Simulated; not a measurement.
# Sr2Sb4O12Eu, PBE: a self-consistent calculation at fixed positions

Program: an electronic-structure code (development build), plane waves with its own PAW datasets. The cell is a crystal's, with a point defect. It was generated, and needn't be a real material.

## Input

Lengths are in Å, energies in eV and positions fractional. Keys for the starting density, mixing and convergence are left out.

```yaml
crystal:
  lattice:
    - [8.078179, 4.469073, 0.145869]
    - [-2.742236, 4.554826, 0.070218]
    - [0.038496, 0.104745, 5.27594]
  atoms:
    - { symbol: Sr, position: [0.008831, 0.998325, 0.000395] }
    - { symbol: Sr, position: [0.499255, 0.498498, 0.997889] }
    - { symbol: Sb, position: [0.172249, 0.51006, 0.493216] }
    - { symbol: Sb, position: [0.670961, 0.992073, 0.494744] }
    - { symbol: Sb, position: [0.331919, 0.992114, 0.482026] }
    - { symbol: Sb, position: [0.824385, 0.503438, 0.501782] }
    - { symbol: O, position: [0.205969, 0.818268, 0.308578] }
    - { symbol: O, position: [0.688986, 0.303203, 0.310747] }
    - { symbol: O, position: [0.001002, 0.376078, 0.293362] }
    - { symbol: O, position: [0.493054, 0.868548, 0.292325] }
    - { symbol: O, position: [0.304664, 0.305426, 0.317714] }
    - { symbol: O, position: [0.820011, 0.802093, 0.28499] }
    - { symbol: O, position: [0.999231, 0.620379, 0.682704] }
    - { symbol: O, position: [0.489252, 0.125749, 0.701836] }
    - { symbol: O, position: [0.302842, 0.693075, 0.712088] }
    - { symbol: O, position: [0.79645, 0.163766, 0.677886] }
    - { symbol: O, position: [0.191661, 0.187322, 0.70382] }
    - { symbol: O, position: [0.693131, 0.688817, 0.687017] }
    - { symbol: Eu, position: [0.17152, 0.508065, 0.974402] }
kpoints:
  mp_grid: { grid: [2, 4, 4], shift: [0.5, 0.5, 0.0] }
magnetization:
  spin_polarized: false
scf:
  occupations: { method: fermi_dirac }
  lower_state_search: "off"
hamiltonian:
  pseudopotentials: { kind: paw }
  xc: pbe
basis:
  ecutwfc: 420
```

## Result

- Free energy: -48590.0770 eV per cell, -2557.3725 eV per atom (its zero depends on the PAW datasets)
- Energy extrapolated to zero smearing: -48589.6748 eV per cell
- Valence electrons: 169
- k-points at the start of the run: 16
- Spin: not polarised

Electrons near each atom are the smooth valence density's integral over a sphere (radii in Å: Sr 1.40, Sb 1.40, O 0.95, Eu 1.40). The spheres may overlap, only waves up to 11 Å⁻¹ are summed, and the values aren't ionic charges.

| Atom | Electrons |
|---|---|
| Sr 1 | 8.13 |
| Sr 2 | 8.05 |
| Sb 3 | 14.60 |
| Sb 4 | 14.41 |
| Sb 5 | 14.69 |
| Sb 6 | 14.24 |
| O 7 | 6.02 |
| O 8 | 5.86 |
| O 9 | 5.77 |
| O 10 | 5.78 |
| O 11 | 5.93 |
| O 12 | 5.79 |
| O 13 | 5.83 |
| O 14 | 5.71 |
| O 15 | 5.94 |
| O 16 | 5.91 |
| O 17 | 5.83 |
| O 18 | 5.90 |
| Eu 19 | 15.58 |

Long-wave Fourier components of the smooth valence density, as its integral over the cell times exp(-iG·r), in electrons:

| h k l | d, Å | Re | Im |
|---|---|---|---|
| 1 0 0 | 9.222 | 6.53 | -15.1 |
| 0 1 0 | 5.311 | -12.7 | 3.17 |
| 0 0 1 | 5.272 | -41.6 | -0.14 |
| 1 -1 0 | 4.679 | -24.6 | 10.2 |
| 1 0 1 | 4.643 | 7.36 | -11.3 |
| 2 0 0 | 4.611 | -30.1 | -10.3 |
| 1 1 0 | 4.530 | -22.9 | 11.5 |
| 1 0 -1 | 4.514 | 5.16 | -13.1 |
| 0 1 1 | 3.795 | -11.0 | -2.80 |
| 0 1 -1 | 3.691 | -11.1 | 2.25 |
| 2 -1 0 | 3.548 | 7.02 | 11.7 |
| 2 0 1 | 3.529 | 33.9 | -10.5 |
| 1 -1 -1 | 3.513 | 27.8 | 9.00 |
| 1 1 1 | 3.506 | 22.4 | 8.94 |

This state isn't known to be the ground state.
